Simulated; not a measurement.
# Tl8K8O8, a composed functional: a self-consistent calculation at fixed positions

Program: an electronic-structure code (development build), plane waves with its own PAW datasets. The cell is strained, with displaced atoms. It was generated, and needn't be a real material.

## Input

Lengths are in Å, energies in eV and positions fractional. Keys for the starting density, mixing and convergence are left out.

```yaml
crystal:
  lattice:
    - [-0.066436, 7.264332, -0.005831]
    - [6.501076, -1.875116, 0.046675]
    - [-2.987691, 1.852065, -12.063226]
  atoms:
    - { symbol: Tl, position: [0.177326, 0.155892, 0.42754] }
    - { symbol: Tl, position: [0.193601, 0.648206, 0.925179] }
    - { symbol: Tl, position: [0.681507, 0.153069, 0.420423] }
    - { symbol: Tl, position: [0.675823, 0.643402, 0.92386] }
    - { symbol: Tl, position: [0.314568, 0.343482, 0.071006] }
    - { symbol: Tl, position: [0.323165, 0.849595, 0.572239] }
    - { symbol: Tl, position: [0.814938, 0.350751, 0.069939] }
    - { symbol: Tl, position: [0.823939, 0.845472, 0.577825] }
    - { symbol: K, position: [0.067629, 0.575555, 0.323988] }
    - { symbol: K, position: [0.054339, 0.081321, 0.821684] }
    - { symbol: K, position: [0.556023, 0.591696, 0.321492] }
    - { symbol: K, position: [0.554864, 0.087102, 0.828933] }
    - { symbol: K, position: [0.441932, 0.916857, 0.16971] }
    - { symbol: K, position: [0.436129, 0.42572, 0.674847] }
    - { symbol: K, position: [0.937692, 0.916102, 0.173474] }
    - { symbol: K, position: [0.931581, 0.417546, 0.675199] }
    - { symbol: O, position: [0.370249, 0.864698, 0.377569] }
    - { symbol: O, position: [0.370905, 0.364389, 0.87931] }
    - { symbol: O, position: [0.880363, 0.87127, 0.377911] }
    - { symbol: O, position: [0.875717, 0.383524, 0.878638] }
    - { symbol: O, position: [0.123823, 0.613005, 0.122059] }
    - { symbol: O, position: [0.124327, 0.120697, 0.619639] }
    - { symbol: O, position: [0.627627, 0.626387, 0.118966] }
    - { symbol: O, position: [0.625423, 0.126029, 0.624416] }
kpoints:
  mp_grid: { grid: [3, 3, 2], shift: [0.0, 0.0, 0.0] }
magnetization:
  spin_polarized: false
scf:
  occupations: { method: cold, width: 0.0317 }
  lower_state_search: "off"
hamiltonian:
  pseudopotentials: { kind: paw }
  xc: { exchange: r2scan, correlation: pbesol }
basis:
  ecutwfc: 500
```

## Result

- Free energy: -108714.3290 eV per cell, -4529.7637 eV per atom (its zero depends on the PAW datasets)
- Energy extrapolated to zero smearing: -108714.3290 eV per cell
- Valence electrons: 224
- k-points at the start of the run: 10
- Spin: not polarised

Electrons near each atom are the smooth valence density's integral over a sphere (radii in Å: Tl 1.40, K 1.40, O 0.95). The spheres may overlap, only waves up to 11 Å⁻¹ are summed, and the values aren't ionic charges.

| Atom | Electrons |
|---|---|
| Tl 1 | 11.21 |
| Tl 2 | 11.21 |
| Tl 3 | 11.19 |
| Tl 4 | 11.23 |
| Tl 5 | 11.23 |
| Tl 6 | 11.22 |
| Tl 7 | 11.23 |
| Tl 8 | 11.20 |
| K 9 | 7.91 |
| K 10 | 7.90 |
| K 11 | 7.92 |
| K 12 | 7.91 |
| K 13 | 7.89 |
| K 14 | 7.89 |
| K 15 | 7.90 |
| K 16 | 7.90 |
| O 17 | 5.58 |
| O 18 | 5.60 |
| O 19 | 5.57 |
| O 20 | 5.59 |
| O 21 | 5.58 |
| O 22 | 5.59 |
| O 23 | 5.59 |
| O 24 | 5.57 |

Long-wave Fourier components of the smooth valence density, as the integral over the cell of the density times exp(-iG·r), in electrons:

| h k l | d, Å | Re | Im |
|---|---|---|---|
| 0 0 1 | 12.041 | 1.07 | 0.62 |
| 1 0 0 | 6.940 | -0.70 | -0.77 |
| 0 1 0 | 6.285 | -1.64 | -0.20 |
| 0 1 -1 | 6.236 | -62.3 | -1.02 |
| 1 0 1 | 6.226 | -2.27 | 0.18 |
| 0 0 2 | 6.020 | 18.5 | 0.37 |
| 1 0 -1 | 5.821 | -1.45 | 0.72 |
| 1 -1 1 | 5.519 | 1.49 | 0.57 |
| 1 -1 0 | 5.401 | 0.30 | 1.40 |
| 0 1 1 | 5.082 | -25.3 | -1.32 |
| 0 1 -2 | 5.006 | -1.69 | -0.03 |
| 1 0 2 | 4.733 | 0.39 | -2.31 |
| 1 -1 2 | 4.705 | -1.19 | -1.94 |
| 1 -1 -1 | 4.493 | -1.82 | -1.11 |

This state isn't known to be the ground state.
